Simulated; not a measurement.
# Ga8H4, PBEsol: a self-consistent calculation at fixed positions

Program: an electronic-structure code (development build), plane waves with its own PAW datasets. The cell is a known structure type with other elements put in, at an estimated volume. It was generated, and needn't be a real material.

## Input

Lengths are in Å, energies in eV and positions fractional. Keys for the starting density, mixing and convergence are left out.

```yaml
crystal:
  lattice:
    - [2.594999, 4.253945, 0.0]
    - [2.594999, -4.253945, 0.0]
    - [0.0, 0.0, -7.840605]
  atoms:
    - { symbol: Ga, position: [0.0, 0.0, 0.0] }
    - { symbol: Ga, position: [0.0, 0.0, 0.5] }
    - { symbol: H, position: [0.333, 0.667, 0.937] }
    - { symbol: H, position: [0.667, 0.333, 0.437] }
    - { symbol: H, position: [0.667, 0.333, 0.063] }
    - { symbol: H, position: [0.333, 0.667, 0.563] }
    - { symbol: Ga, position: [0.333, 0.167, 0.75] }
    - { symbol: Ga, position: [0.667, 0.833, 0.25] }
    - { symbol: Ga, position: [0.167, 0.333, 0.25] }
    - { symbol: Ga, position: [0.833, 0.667, 0.75] }
    - { symbol: Ga, position: [0.833, 0.167, 0.75] }
    - { symbol: Ga, position: [0.167, 0.833, 0.25] }
kpoints:
  mp_grid: { grid: [4, 4, 3], shift: [0.5, 0.5, 0.0] }
magnetization:
  spin_polarized: false
scf:
  occupations: { method: fermi_dirac, width: 0.0141 }
  lower_state_search: "off"
hamiltonian:
  pseudopotentials: { kind: paw }
  xc: pbesol
basis:
  ecutwfc: 420
```

## Result

- Free energy: -29998.8394 eV per cell, -2499.9033 eV per atom (its zero depends on the PAW datasets)
- Energy extrapolated to zero smearing: -29998.8368 eV per cell
- Valence electrons: 108
- k-points at the start of the run: 12
- Spin: not polarised

Electrons near each atom are the smooth valence density's integral over a sphere (radii in Å: Ga 1.40, H 0.66). The spheres may overlap, only waves up to 11 Å⁻¹ are summed, and the values aren't ionic charges.

| Atom | Electrons |
|---|---|
| Ga 1 | 12.40 |
| Ga 2 | 12.40 |
| H 3 | 0.49 |
| H 4 | 0.49 |
| H 5 | 0.49 |
| H 6 | 0.49 |
| Ga 7 | 12.27 |
| Ga 8 | 12.27 |
| Ga 9 | 12.27 |
| Ga 10 | 12.27 |
| Ga 11 | 12.35 |
| Ga 12 | 12.35 |

Long-wave Fourier components of the smooth valence density, as its integral over the cell times exp(-iG·r), in electrons:

| h k l | d, Å | Re | Im |
|---|---|---|---|
| 0 1 0 | 4.431 | 30.5 | 0.00 |
| 1 0 0 | 4.431 | 30.5 | 0.00 |
| 1 -1 0 | 4.254 | 30.1 | 0.00 |
| 0 0 2 | 3.920 | -38.8 | 0.00 |
| 0 1 1 | 3.857 | 16.6 | 0.00 |
| 0 1 -1 | 3.857 | -16.6 | 0.00 |
| 1 0 1 | 3.857 | -16.6 | 0.00 |
| 1 0 -1 | 3.857 | 16.6 | 0.00 |
| 1 -1 1 | 3.739 | 16.3 | 0.00 |
| 1 -1 -1 | 3.739 | -16.3 | 0.00 |
| 0 1 2 | 2.936 | 7.95 | 0.00 |
| 0 1 -2 | 2.936 | 7.95 | 0.00 |
| 1 0 2 | 2.936 | 7.95 | 0.00 |
| 1 0 -2 | 2.936 | 7.95 | 0.00 |

This state isn't known to be the ground state.
